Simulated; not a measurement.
# H2Y, r2SCAN: a self-consistent calculation at fixed positions

Program: an electronic-structure code (development build), plane waves with its own PAW datasets. The cell is a known structure type with other elements put in, at an estimated volume. It was generated, and needn't be a real material.

## Input

Lengths are in Å, energies in eV and positions fractional. Keys for the starting density, mixing and convergence are left out.

```yaml
crystal:
  lattice:
    - [0.0, 2.684304, 2.684304]
    - [2.684304, 0.0, 2.684304]
    - [2.684304, 2.684304, 0.0]
  atoms:
    - { symbol: H, position: [0.25, 0.25, 0.25] }
    - { symbol: H, position: [0.75, 0.75, 0.75] }
    - { symbol: "Y", position: [0.0, 0.0, 0.0] }
kpoints:
  mp_grid: { grid: [6, 6, 6], shift: [0.0, 0.0, 0.0] }
magnetization:
  spin_polarized: false
scf:
  occupations: { method: cold, width: 0.1995 }
  lower_state_search: "off"
hamiltonian:
  pseudopotentials: { kind: paw }
  xc: r2scan
basis:
  ecutwfc: 500
```

## Result

- Free energy: -3893.9575 eV per cell, -1297.9858 eV per atom (its zero depends on the PAW datasets)
- Energy extrapolated to zero smearing: -3893.9596 eV per cell
- Valence electrons: 13
- k-points at the start of the run: 16
- Spin: not polarised

Electrons near each atom are the smooth valence density's integral over a sphere (radii in Å: H 0.66, Y 1.40). The spheres may overlap, only waves up to 11 Å⁻¹ are summed, and the values aren't ionic charges.

| Atom | Electrons |
|---|---|
| H 1 | 0.68 |
| H 2 | 0.68 |
| Y 3 | 8.77 |

Long-wave Fourier components of the smooth valence density, as its integral over the cell times exp(-iG·r), in electrons:

| h k l | d, Å | Re | Im |
|---|---|---|---|
| 0 0 1 | 3.100 | 5.36 | 0.00 |
| 0 1 0 | 3.100 | 5.36 | 0.00 |
| 1 0 0 | 3.100 | 5.36 | 0.00 |
| 1 1 1 | 3.100 | 5.36 | 0.00 |
| 0 1 1 | 2.684 | 3.20 | 0.00 |
| 1 0 1 | 2.684 | 3.20 | 0.00 |
| 1 1 0 | 2.684 | 3.20 | 0.00 |
| 0 1 -1 | 1.898 | 3.47 | 0.00 |
| 1 0 -1 | 1.898 | 3.47 | 0.00 |
| 1 1 2 | 1.898 | 3.47 | 0.00 |
| 1 2 1 | 1.898 | 3.47 | 0.00 |
| 1 -1 0 | 1.898 | 3.47 | 0.00 |
| 2 1 1 | 1.898 | 3.47 | 0.00 |
| 0 1 2 | 1.619 | 1.66 | 0.00 |

This state isn't known to be the ground state.
